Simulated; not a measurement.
# O4In2Sb2Ba2, r2SCAN: a self-consistent calculation at fixed positions

Program: an electronic-structure code (development build), plane waves with its own PAW datasets. The cell is a known structure type with other elements put in, then strained and with its atoms displaced. It was generated, and needn't be a real material.

## Input

Lengths are in Å, energies in eV and positions fractional. Keys for the starting density, mixing and convergence are left out.

```yaml
crystal:
  lattice:
    - [5.568999, 0.002427, 0.131164]
    - [2.781687, -6.7225, 0.167484]
    - [-0.126221, 0.084606, -5.202276]
  atoms:
    - { symbol: O, position: [0.250627, 0.010925, 0.99588] }
    - { symbol: O, position: [0.752434, 0.000545, 0.481568] }
    - { symbol: O, position: [0.749845, 0.00531, 0.010162] }
    - { symbol: O, position: [0.249679, 0.010558, 0.507297] }
    - { symbol: In, position: [0.753511, 0.506074, 0.752755] }
    - { symbol: In, position: [0.257294, 0.50128, 0.243316] }
    - { symbol: Sb, position: [0.062355, 0.862534, 0.758713] }
    - { symbol: Sb, position: [0.933057, 0.145627, 0.252308] }
    - { symbol: Ba, position: [0.395826, 0.20678, 0.7535] }
    - { symbol: Ba, position: [0.61249, 0.789532, 0.242815] }
kpoints:
  mp_grid: { grid: [4, 3, 4], shift: [0.5, 0.5, 0.5] }
magnetization:
  spin_polarized: false
scf:
  occupations: { method: fermi_dirac }
  lower_state_search: "off"
hamiltonian:
  pseudopotentials: { kind: paw }
  xc: r2scan
basis:
  ecutwfc: 500
```

## Result

- Free energy: -38424.5642 eV per cell, -3842.4564 eV per atom (its zero depends on the PAW datasets)
- Energy extrapolated to zero smearing: -38424.4674 eV per cell
- Valence electrons: 100
- k-points at the start of the run: 24
- Spin: not polarised

Electrons near each atom are the smooth valence density's integral over a sphere (radii in Å: O 0.95, In 1.40, Sb 1.40, Ba 1.40). The spheres may overlap, only waves up to 11 Å⁻¹ are summed, and the values aren't ionic charges.

| Atom | Electrons |
|---|---|
| O 1 | 5.79 |
| O 2 | 5.79 |
| O 3 | 5.81 |
| O 4 | 5.78 |
| In 5 | 11.44 |
| In 6 | 11.43 |
| Sb 7 | 13.12 |
| Sb 8 | 13.21 |
| Ba 9 | 7.69 |
| Ba 10 | 7.64 |

Long-wave Fourier components of the smooth valence density, as its integral over the cell times exp(-iG·r), in electrons:

| h k l | d, Å | Re | Im |
|---|---|---|---|
| 0 1 0 | 6.721 | 20.4 | -0.83 |
| 0 0 1 | 5.196 | 1.56 | -0.56 |
| 1 0 0 | 5.145 | 11.4 | 0.57 |
| 1 1 0 | 5.138 | 9.88 | -0.06 |
| 0 1 -1 | 4.175 | 6.38 | 0.57 |
| 0 1 1 | 4.050 | -6.87 | 0.51 |
| 1 1 -1 | 3.760 | -3.55 | 1.40 |
| 1 0 -1 | 3.716 | 2.25 | -0.92 |
| 1 0 1 | 3.599 | -2.23 | 0.12 |
| 1 1 1 | 3.555 | 3.84 | -0.38 |
| 1 -1 0 | 3.493 | 9.65 | 0.05 |
| 1 2 0 | 3.486 | 6.17 | -0.09 |
| 0 2 0 | 3.361 | 24.2 | -2.37 |
| 1 2 -1 | 2.971 | 37.5 | -1.46 |

This state isn't known to be the ground state.
